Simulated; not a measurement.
# Ga4Sc2, r2SCAN: a self-consistent calculation at fixed positions

Program: an electronic-structure code (development build), plane waves with its own PAW datasets. The cell is strained, with displaced atoms. It was generated, and needn't be a real material.

## Input

Lengths are in Å, energies in eV and positions fractional. Keys for the starting density, mixing and convergence are left out.

```yaml
crystal:
  lattice:
    - [0.00031, 4.067205, 0.000682]
    - [6.605134, -2.0331, -0.001002]
    - [0.000421, -0.000706, -4.211547]
  atoms:
    - { symbol: Ga, position: [0.203682, 0.391248, 0.505559] }
    - { symbol: Ga, position: [0.797107, 0.592449, 0.497101] }
    - { symbol: Sc, position: [0.336704, 0.712062, 0.985483] }
    - { symbol: Sc, position: [0.617164, 0.273892, 0.998114] }
    - { symbol: Ga, position: [0.48234, 0.990612, 0.487071] }
    - { symbol: Ga, position: [0.995887, 0.992066, 0.002702] }
kpoints:
  mp_grid: { grid: [5, 3, 4], shift: [0.0, 0.0, 0.5] }
magnetization:
  spin_polarized: false
scf:
  occupations: { method: gaussian, width: 0.1818 }
  lower_state_search: "off"
hamiltonian:
  pseudopotentials: { kind: paw }
  xc: r2scan
basis:
  ecutwfc: 500
```

## Result

- Free energy: -19445.1037 eV per cell, -3240.8506 eV per atom (its zero depends on the PAW datasets)
- Energy extrapolated to zero smearing: -19445.0777 eV per cell
- Valence electrons: 74
- k-points at the start of the run: 30
- Spin: not polarised

Electrons near each atom are the smooth valence density's integral over a sphere (radii in Å: Ga 1.40, Sc 1.40). The spheres may overlap, only waves up to 11 Å⁻¹ are summed, and the values aren't ionic charges.

| Atom | Electrons |
|---|---|
| Ga 1 | 12.16 |
| Ga 2 | 12.17 |
| Sc 3 | 9.53 |
| Sc 4 | 9.52 |
| Ga 5 | 11.97 |
| Ga 6 | 12.02 |

Long-wave Fourier components of the smooth valence density, as its integral over the cell times exp(-iG·r), in electrons:

| h k l | d, Å | Re | Im |
|---|---|---|---|
| 0 1 0 | 6.605 | 0.88 | 0.15 |
| 0 0 1 | 4.212 | -5.19 | -0.03 |
| 1 0 0 | 3.887 | -3.61 | -2.30 |
| 1 -1 0 | 3.887 | -2.79 | -2.13 |
| 0 1 1 | 3.551 | 13.1 | -0.68 |
| 0 1 -1 | 3.551 | 13.5 | 1.83 |
| 0 2 0 | 3.303 | 12.2 | 1.56 |
| 1 1 0 | 2.988 | -3.69 | 0.51 |
| 1 -2 0 | 2.988 | -4.04 | 1.61 |
| 1 -1 -1 | 2.857 | 5.02 | -0.44 |
| 1 0 -1 | 2.857 | 4.12 | -0.15 |
| 1 0 1 | 2.856 | 5.72 | 0.39 |
| 1 -1 1 | 2.856 | 3.39 | -0.01 |
| 0 2 1 | 2.599 | -15.2 | -2.85 |

This state isn't known to be the ground state.
